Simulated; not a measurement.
# CdPd, r2SCANh: a self-consistent calculation at fixed positions

Program: an electronic-structure code (development build), plane waves with its own PAW datasets. The cell matches entry 1524979 of the Crystallography Open Database, at 1.002 times its volume per atom.

## Input

Lengths are in Å, energies in eV and positions fractional. Keys for the starting density, mixing and convergence are left out.

```yaml
crystal:
  lattice:
    - [3.029485, 0.0, 0.0]
    - [0.0, 3.029485, 0.0]
    - [0.0, 0.0, 3.633261]
  atoms:
    - { symbol: Cd, position: [0.0, 0.0, 0.0] }
    - { symbol: Pd, position: [0.5, 0.5, 0.5] }
kpoints:
  mp_grid: { grid: [4, 4, 4], shift: [0, 0, 0] }
magnetization:
  spin_polarized: false
scf:
  occupations: { method: fermi_dirac }
hamiltonian:
  pseudopotentials: { kind: paw }
  xc: r2scanh
basis:
  ecutwfc: 500
```

## Result

The hybrid ran on the mesh above. Its free energy and density were then corrected to a 6×6×5 mesh, by adding the change that an r2SCAN run showed between the two meshes.

- Free energy: -15254.2966 eV per cell, -7627.1483 eV per atom (its zero depends on the PAW datasets)
- Valence electrons: 38
- k-points at the start of the run: 18
- Spin: not polarised

Electrons near each atom are the smooth valence density's integral over a sphere (radii in Å: Cd 1.40, Pd 1.40). The spheres may overlap, only waves up to 11 Å⁻¹ are summed, and the values aren't ionic charges.

| Atom | Electrons |
|---|---|
| Cd 1 | 18.91 |
| Pd 2 | 17.35 |

Long-wave Fourier components of the smooth valence density, as its integral over the cell times exp(-iG·r), in electrons:

| h k l | d, Å | Re | Im |
|---|---|---|---|
| 0 0 1 | 3.633 | 1.72 | 0.00 |
| 0 1 0 | 3.030 | 1.76 | 0.00 |
| 1 0 0 | 3.030 | 1.76 | 0.00 |
| 0 1 1 | 2.327 | 20.0 | 0.00 |
| 0 1 -1 | 2.327 | 20.0 | 0.00 |
| 1 0 1 | 2.327 | 20.0 | 0.00 |
| 1 0 -1 | 2.327 | 20.0 | 0.00 |
| 1 1 0 | 2.142 | 18.2 | 0.00 |
| 1 -1 0 | 2.142 | 18.2 | 0.00 |
| 1 1 1 | 1.845 | 1.80 | 0.00 |
| 1 1 -1 | 1.845 | 1.80 | 0.00 |
| 1 -1 1 | 1.845 | 1.80 | 0.00 |
| 1 -1 -1 | 1.845 | 1.80 | 0.00 |
| 0 0 2 | 1.817 | 14.5 | 0.00 |

This state isn't known to be the ground state.
